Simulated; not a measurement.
# Nb4Ir4Ge4, PBE with spin-orbit coupling: a self-consistent calculation at fixed positions

Program: an electronic-structure code (development build), plane waves with its own PAW datasets. The cell matches entry 7222612 of the Crystallography Open Database, at 0.979 times its volume per atom.

## Input

Lengths are in Å, energies in eV and positions fractional. Keys for the starting density, mixing and convergence are left out.

```yaml
crystal:
  lattice:
    - [6.409777, 0.0, 0.0]
    - [0.0, 3.864952, 0.0]
    - [0.0, 0.0, 7.359406]
  atoms:
    - { symbol: Nb, position: [0.9746, 0.25, 0.6787] }
    - { symbol: Nb, position: [0.5254, 0.75, 0.1787] }
    - { symbol: Nb, position: [0.4746, 0.25, 0.8213] }
    - { symbol: Nb, position: [0.0254, 0.75, 0.3213] }
    - { symbol: Ir, position: [0.355, 0.25, 0.4382] }
    - { symbol: Ir, position: [0.145, 0.75, 0.9382] }
    - { symbol: Ir, position: [0.855, 0.25, 0.0618] }
    - { symbol: Ir, position: [0.645, 0.75, 0.5618] }
    - { symbol: Ge, position: [0.7389, 0.25, 0.3753] }
    - { symbol: Ge, position: [0.7611, 0.75, 0.8753] }
    - { symbol: Ge, position: [0.2389, 0.25, 0.1247] }
    - { symbol: Ge, position: [0.2611, 0.75, 0.6247] }
kpoints:
  mp_grid: { grid: [3, 5, 3], shift: [0.5, 0.0, 0.0] }
magnetization:
  noncollinear: true
  spin_orbit: true
scf:
  occupations: { method: fermi_dirac }
hamiltonian:
  pseudopotentials: { kind: paw_fr }
  xc: pbe
basis:
  ecutwfc: 420
```

## Result

- Free energy: -83268.1870 eV per cell, -6939.0156 eV per atom (its zero depends on the PAW datasets)
- Energy extrapolated to zero smearing: -83268.1144 eV per cell
- Valence electrons: 176
- k-points at the start of the run: 12
- Spin: spinor wavefunctions, with every site's spin moment under 0.01 μB

Electrons near each atom are the smooth valence density's integral over a sphere (radii in Å: Nb 1.40, Ir 1.40, Ge 1.40). The spheres may overlap, only waves up to 11 Å⁻¹ are summed, and the values aren't ionic charges.

| Atom | Electrons |
|---|---|
| Nb 1 | 11.35 |
| Nb 2 | 11.35 |
| Nb 3 | 11.35 |
| Nb 4 | 11.35 |
| Ir 5 | 16.31 |
| Ir 6 | 16.31 |
| Ir 7 | 16.31 |
| Ir 8 | 16.31 |
| Ge 9 | 13.82 |
| Ge 10 | 13.82 |
| Ge 11 | 13.82 |
| Ge 12 | 13.82 |

Long-wave Fourier components of the smooth valence density, as its integral over the cell times exp(-iG·r), in electrons:

| h k l | d, Å | Re | Im |
|---|---|---|---|
| 1 0 1 | 4.833 | 16.5 | 0.00 |
| 1 0 -1 | 4.833 | 16.5 | 0.00 |
| 0 0 2 | 3.680 | 13.3 | 0.00 |
| 0 1 1 | 3.422 | -18.4 | 0.00 |
| 0 1 -1 | 3.422 | 18.4 | 0.00 |
| 2 0 0 | 3.205 | -22.8 | 0.00 |
| 1 0 2 | 3.191 | -13.0 | 0.00 |
| 1 0 -2 | 3.191 | 13.0 | 0.00 |
| 2 0 1 | 2.938 | 3.14 | 0.00 |
| 2 0 -1 | 2.938 | -3.14 | 0.00 |
| 2 1 0 | 2.467 | 32.5 | 0.00 |
| 2 -1 0 | 2.467 | -32.5 | 0.00 |
| 1 1 2 | 2.461 | -32.0 | 0.00 |
| 1 1 -2 | 2.461 | 32.0 | 0.00 |

This state isn't known to be the ground state.
